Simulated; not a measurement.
# U2Se2O2, revPBE: a self-consistent calculation at fixed positions

Program: an electronic-structure code (development build), plane waves with its own PAW datasets. The cell matches entry 2001365 of the Crystallography Open Database, at 1.037 times its volume per atom.

## Input

Lengths are in Å, energies in eV and positions fractional. Keys for the starting density, mixing and convergence are left out.

```yaml
crystal:
  lattice:
    - [3.932308, 0.0, 0.0]
    - [0.0, 3.932308, 0.0]
    - [0.0, 0.0, 7.031595]
  atoms:
    - { symbol: U, position: [0.25, 0.25, 0.18946] }
    - { symbol: U, position: [0.75, 0.75, 0.81054] }
    - { symbol: Se, position: [0.25, 0.25, 0.6328] }
    - { symbol: Se, position: [0.75, 0.75, 0.3672] }
    - { symbol: O, position: [0.75, 0.25, 0.0] }
    - { symbol: O, position: [0.25, 0.75, 0.0] }
kpoints:
  mp_grid: { grid: [5, 5, 3], shift: [0.5, 0.5, 0.0] }
magnetization:
  spin_polarized: false
scf:
  occupations: { method: fermi_dirac, width: 0.0441 }
  lower_state_search: "off"
hamiltonian:
  pseudopotentials: { kind: paw }
  xc: revpbe
basis:
  ecutwfc: 420
```

## Result

- Free energy: -40300.0018 eV per cell, -6716.6670 eV per atom (its zero depends on the PAW datasets)
- Energy extrapolated to zero smearing: -40299.9218 eV per cell
- Valence electrons: 72
- k-points at the start of the run: 12
- Spin: not polarised

Electrons near each atom are the smooth valence density's integral over a sphere (radii in Å: U 1.40, Se 1.40, O 0.95). The spheres may overlap, only waves up to 11 Å⁻¹ are summed, and the values aren't ionic charges.

| Atom | Electrons |
|---|---|
| U 1 | 10.84 |
| U 2 | 10.84 |
| Se 3 | 15.09 |
| Se 4 | 15.09 |
| O 5 | 5.71 |
| O 6 | 5.71 |

Long-wave Fourier components of the smooth valence density, as the integral over the cell of the density times exp(-iG·r), in electrons:

| h k l | d, Å | Re | Im |
|---|---|---|---|
| 0 0 2 | 3.516 | -2.70 | 0.00 |
| 0 1 1 | 3.432 | 5.19 | 0.00 |
| 0 1 -1 | 3.432 | -5.19 | 0.00 |
| 1 0 1 | 3.432 | 5.19 | 0.00 |
| 1 0 -1 | 3.432 | -5.19 | 0.00 |
| 1 1 0 | 2.781 | -21.7 | 0.00 |
| 1 -1 0 | 2.781 | 21.7 | 0.00 |
| 0 1 2 | 2.621 | -25.6 | 0.00 |
| 0 1 -2 | 2.621 | 25.6 | 0.00 |
| 1 0 2 | 2.621 | -25.6 | 0.00 |
| 1 0 -2 | 2.621 | 25.6 | 0.00 |
| 1 1 1 | 2.586 | 18.1 | 0.00 |
| 1 1 -1 | 2.586 | 18.1 | 0.00 |
| 1 -1 1 | 2.586 | -18.1 | 0.00 |

This state isn't known to be the ground state.
